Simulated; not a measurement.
# Mn3ZnN, r2SCAN +U: a self-consistent calculation at fixed positions

Program: an electronic-structure code (development build), plane waves with its own PAW datasets. The cell is disordered. It was generated, and needn't be a real material.

## Input

Lengths are in Å, energies in eV and positions fractional. Keys for the starting density, mixing and convergence are left out.

```yaml
crystal:
  lattice:
    - [4.547318, 0.856322, 0.327347]
    - [0.266665, 3.900594, -0.360359]
    - [-0.807126, 0.566278, 3.597556]
  atoms:
    - { symbol: Mn, position: [0.673857, 0.459449, 0.608704], spin: 4.5 }
    - { symbol: Mn, position: [0.615648, 0.996321, 0.163517], spin: 4.5 }
    - { symbol: Mn, position: [0.222634, 0.133367, 0.600039], spin: -4.5 }
    - { symbol: Zn, position: [0.283458, 0.594491, 0.009322], spin: 0.0 }
    - { symbol: "N", position: [0.043797, 0.703864, 0.43206], spin: 0.0 }
kpoints:
  mp_grid: { grid: [4, 5, 5], shift: [0.0, 0.0, 0.5] }
magnetization:
  spin_polarized: true
scf:
  occupations: { method: fermi_dirac }
  lower_state_search: "off"
hamiltonian:
  pseudopotentials: { kind: paw }
  xc: r2scan
  hubbard:
    projectors: all-electron-ortho-atomic
    sites: [{ species: Mn, l: d, u_eff: 6.53 }]
basis:
  ecutwfc: 500
```

## Result

- Free energy: -15415.0137 eV per cell, -3083.0027 eV per atom (its zero depends on the PAW datasets)
- Energy extrapolated to zero smearing: -15414.9938 eV per cell
- Valence electrons: 62
- k-points at the start of the run: 51
- Spin: collinear
- Total spin moment of the cell: about 4.7 μB

Electrons near each atom are the smooth valence density's integral over a sphere (radii in Å: Mn 1.40, Zn 1.40, N 1.02). The spheres may overlap, only waves up to 11 Å⁻¹ are summed, and the values aren't ionic charges. The spin moments are the program's own, from other spheres that don't overlap.

| Atom | Electrons | Spin moment, μB |
|---|---|---|
| Mn 1 | 14.28 | 4.25 |
| Mn 2 | 14.46 | 4.02 |
| Mn 3 | 14.48 | -4.05 |
| Zn 4 | 11.94 | -0.01 |
| N 5 | 4.87 | 0.01 |

Long-wave Fourier components of the smooth valence density, as its integral over the cell times exp(-iG·r), in electrons:

| h k l | d, Å | Re | Im |
|---|---|---|---|
| 1 0 0 | 4.460 | -11.0 | -3.99 |
| 0 1 0 | 3.796 | -0.79 | -2.22 |
| 0 0 1 | 3.693 | -6.47 | 1.99 |
| 1 1 0 | 3.333 | -1.43 | 0.29 |
| 1 0 -1 | 3.049 | -11.9 | -6.18 |
| 0 1 1 | 2.758 | 8.78 | -0.09 |
| 1 0 1 | 2.677 | -1.24 | 0.45 |
| 1 -1 0 | 2.588 | -1.32 | -3.19 |
| 0 1 -1 | 2.549 | -6.07 | 18.2 |
| 1 1 -1 | 2.511 | -13.3 | 10.4 |
| 1 1 1 | 2.439 | 16.4 | 22.3 |
| 1 -1 -1 | 2.262 | -23.8 | 10.1 |
| 2 0 0 | 2.230 | -15.7 | -16.2 |
| 2 1 0 | 2.176 | 1.03 | -0.07 |

This state isn't known to be the ground state.
